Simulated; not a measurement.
# Cu2Sc2O4, r2SCAN +U: a self-consistent calculation at fixed positions

Program: an electronic-structure code (development build), plane waves with its own PAW datasets. The cell matches entry 4000167 of the Crystallography Open Database, at 0.988 times its volume per atom.

## Input

Lengths are in Å, energies in eV and positions fractional. Keys for the starting density, mixing and convergence are left out.

```yaml
crystal:
  lattice:
    - [3.22930229, 0.0, 0.0]
    - [-1.61465115, 2.79666025, 0.0]
    - [0.0, 0.0, 11.38552666]
  atoms:
    - { symbol: Cu, position: [0.3333, 0.6667, 0.25] }
    - { symbol: Cu, position: [0.6666, 0.3333, 0.75] }
    - { symbol: Sc, position: [0.0, 0.0, 0.0] }
    - { symbol: Sc, position: [0.0, 0.0, 0.5] }
    - { symbol: O, position: [0.3333, 0.6667, 0.08994] }
    - { symbol: O, position: [0.6666, 0.3333, 0.58994] }
    - { symbol: O, position: [0.3333, 0.6667, 0.41006] }
    - { symbol: O, position: [0.6667, 0.3334, 0.91006] }
kpoints:
  mp_grid: { grid: [6, 6, 2], shift: [0.0, 0.0, 0.5] }
magnetization:
  spin_polarized: true
scf:
  occupations: { method: fermi_dirac }
hamiltonian:
  pseudopotentials: { kind: paw }
  xc: r2scan
  hubbard:
    projectors: all-electron-ortho-atomic
    sites: [{ species: Cu, l: d, u_eff: 4.93 }]
basis:
  ecutwfc: 500
```

## Result

- Free energy: -19827.0380 eV per cell, -2478.3797 eV per atom (its zero depends on the PAW datasets)
- Energy extrapolated to zero smearing: -19827.0380 eV per cell
- Valence electrons: 84
- k-points at the start of the run: 36
- Spin: collinear, with every site's spin moment under 0.01 μB

Electrons near each atom are the smooth valence density's integral over a sphere (radii in Å: Cu 1.40, Sc 1.40, O 0.95). The spheres may overlap, only waves up to 11 Å⁻¹ are summed, and the values aren't ionic charges.

| Atom | Electrons |
|---|---|
| Cu 1 | 19.10 |
| Cu 2 | 19.10 |
| Sc 3 | 9.88 |
| Sc 4 | 9.88 |
| O 5 | 5.80 |
| O 6 | 5.80 |
| O 7 | 5.80 |
| O 8 | 5.80 |

Long-wave Fourier components of the smooth valence density, as its integral over the cell times exp(-iG·r), in electrons:

| h k l | d, Å | Re | Im |
|---|---|---|---|
| 0 0 2 | 5.693 | -7.29 | 0.00 |
| 0 0 4 | 2.846 | 29.5 | 0.00 |
| 0 1 0 | 2.797 | -11.0 | 0.00 |
| 1 -1 0 | 2.797 | -11.0 | -0.01 |
| 1 0 0 | 2.797 | -11.0 | -0.01 |
| 0 1 1 | 2.716 | 31.9 | 0.00 |
| 0 1 -1 | 2.716 | -31.9 | 0.00 |
| 1 -1 1 | 2.716 | 31.9 | 0.01 |
| 1 -1 -1 | 2.716 | -31.9 | -0.01 |
| 1 0 1 | 2.716 | -31.9 | -0.01 |
| 1 0 -1 | 2.716 | 31.9 | 0.01 |
| 0 1 2 | 2.510 | 20.6 | 0.00 |
| 0 1 -2 | 2.510 | 20.6 | 0.00 |
| 1 -1 2 | 2.510 | 20.6 | 0.00 |

This state isn't known to be the ground state.
